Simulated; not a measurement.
# Cd2Rh6, BLYP with spin-orbit coupling: a self-consistent calculation at fixed positions

Program: an electronic-structure code (development build), plane waves with its own PAW datasets. The cell is a known structure type with other elements put in, then strained and with its atoms displaced. It was generated, and needn't be a real material.

## Input

Lengths are in Å, energies in eV and positions fractional. Keys for the starting density, mixing and convergence are left out.

```yaml
crystal:
  lattice:
    - [5.783199, 0.079289, 0.028716]
    - [-2.822933, 5.010213, 0.055906]
    - [0.02308, 0.065211, 4.794858]
  atoms:
    - { symbol: Cd, position: [0.340413, 0.673816, 0.255216] }
    - { symbol: Cd, position: [0.666132, 0.33348, 0.75055] }
    - { symbol: Rh, position: [0.835024, 0.666757, 0.253615] }
    - { symbol: Rh, position: [0.170881, 0.822384, 0.737967] }
    - { symbol: Rh, position: [0.312937, 0.16516, 0.234321] }
    - { symbol: Rh, position: [0.162333, 0.336022, 0.756766] }
    - { symbol: Rh, position: [0.829243, 0.163327, 0.243182] }
    - { symbol: Rh, position: [0.662676, 0.834982, 0.730343] }
kpoints:
  mp_grid: { grid: [4, 4, 4], shift: [0.5, 0.0, 0.5] }
magnetization:
  noncollinear: true
  spin_orbit: true
scf:
  occupations: { method: fermi_dirac }
hamiltonian:
  pseudopotentials: { kind: paw_fr }
  xc: blyp
basis:
  ecutwfc: 420
```

## Result

- Free energy: -55058.5457 eV per cell, -6882.3182 eV per atom (its zero depends on the PAW datasets)
- Energy extrapolated to zero smearing: -55058.3525 eV per cell
- Valence electrons: 142
- k-points at the start of the run: 32
- Spin: spinor wavefunctions, with every site's spin moment under 0.01 μB

Electrons near each atom are the smooth valence density's integral over a sphere (radii in Å: Cd 1.40, Rh 1.40). The spheres may overlap, only waves up to 11 Å⁻¹ are summed, and the values aren't ionic charges.

| Atom | Electrons |
|---|---|
| Cd 1 | 18.88 |
| Cd 2 | 18.85 |
| Rh 3 | 16.01 |
| Rh 4 | 16.03 |
| Rh 5 | 16.01 |
| Rh 6 | 16.03 |
| Rh 7 | 16.03 |
| Rh 8 | 16.03 |

Long-wave Fourier components of the smooth valence density, as its integral over the cell times exp(-iG·r), in electrons:

| h k l | d, Å | Re | Im |
|---|---|---|---|
| 1 0 0 | 5.077 | -2.38 | -0.51 |
| 0 1 0 | 5.047 | -2.73 | 1.11 |
| 1 -1 0 | 4.959 | -3.67 | 2.05 |
| 0 0 1 | 4.793 | -1.03 | -0.07 |
| 0 1 1 | 3.524 | 4.82 | -6.47 |
| 1 0 1 | 3.524 | -4.32 | -2.29 |
| 1 -1 -1 | 3.456 | -3.95 | 1.93 |
| 1 0 -1 | 3.448 | 5.30 | -0.36 |
| 1 -1 1 | 3.437 | 5.14 | -3.59 |
| 0 1 -1 | 3.429 | -5.23 | -2.92 |
| 1 1 0 | 2.943 | 5.57 | -1.81 |
| 2 -1 0 | 2.891 | 5.90 | -2.17 |
| 1 -2 0 | 2.874 | 5.60 | 3.60 |
| 1 1 1 | 2.541 | -2.56 | -0.09 |

This state isn't known to be the ground state.
